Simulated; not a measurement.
# CaAs, r2SCAN: a self-consistent calculation at fixed positions

Program: an electronic-structure code (development build), plane waves with its own PAW datasets. The system is an isolated atom, molecule or cluster in a periodic box.

## Input

Lengths are in Å, energies in eV and positions fractional. Keys for the starting density, mixing and convergence are left out.

```yaml
crystal:
  lattice:
    - [12.641995, 0.0, 0.0]
    - [0.0, 10.107678, 0.0]
    - [0.0, 0.0, 9.830623]
  atoms:
    - { symbol: Ca, position: [0.522071, 0.78527, 0.099092] }
    - { symbol: As, position: [0.304437, 0.606295, 0.179054] }
kpoints:
  mp_grid: { grid: [1, 1, 1], shift: [0.0, 0.0, 0.0] }
magnetization:
  spin_polarized: false
scf:
  occupations: { method: gaussian, width: 0.1807 }
  lower_state_search: "off"
hamiltonian:
  pseudopotentials: { kind: paw }
  xc: r2scan
basis:
  ecutwfc: 500
```

## Result

- Free energy: -6681.4330 eV per cell, -3340.7165 eV per atom (its zero depends on the PAW datasets)
- Energy extrapolated to zero smearing: -6681.3177 eV per cell
- Valence electrons: 25
- k-points at the start of the run: 1
- Spin: not polarised

Electrons near each atom are the smooth valence density's integral over a sphere (radii in Å: Ca 1.40, As 1.40). The spheres may overlap, only waves up to 11 Å⁻¹ are summed, and the values aren't ionic charges.

| Atom | Electrons |
|---|---|
| Ca 1 | 8.20 |
| As 2 | 13.57 |

Long-wave Fourier components of the smooth valence density, as its integral over the cell times exp(-iG·r), in electrons:

| h k l | d, Å | Re | Im |
|---|---|---|---|
| 1 0 0 | 12.642 | -14.1 | -12.9 |
| 0 1 0 | 10.108 | -9.66 | 17.8 |
| 0 0 1 | 9.831 | 13.5 | -18.4 |
| 1 1 0 | 7.895 | 9.34 | -0.41 |
| 1 -1 0 | 7.895 | -5.24 | 22.0 |
| 1 0 1 | 7.760 | -20.3 | 4.41 |
| 1 0 -1 | 7.760 | 2.56 | -14.2 |
| 0 1 1 | 7.047 | 9.30 | 19.2 |
| 0 1 -1 | 7.047 | -15.9 | 1.48 |
| 2 0 0 | 6.321 | -2.82 | 6.66 |
| 1 1 1 | 6.155 | 4.83 | -11.8 |
| 1 1 -1 | 6.155 | 0.74 | 5.96 |
| 1 -1 1 | 6.155 | 13.9 | 16.4 |
| 1 -1 -1 | 6.155 | -18.7 | 7.77 |

This state isn't known to be the ground state.
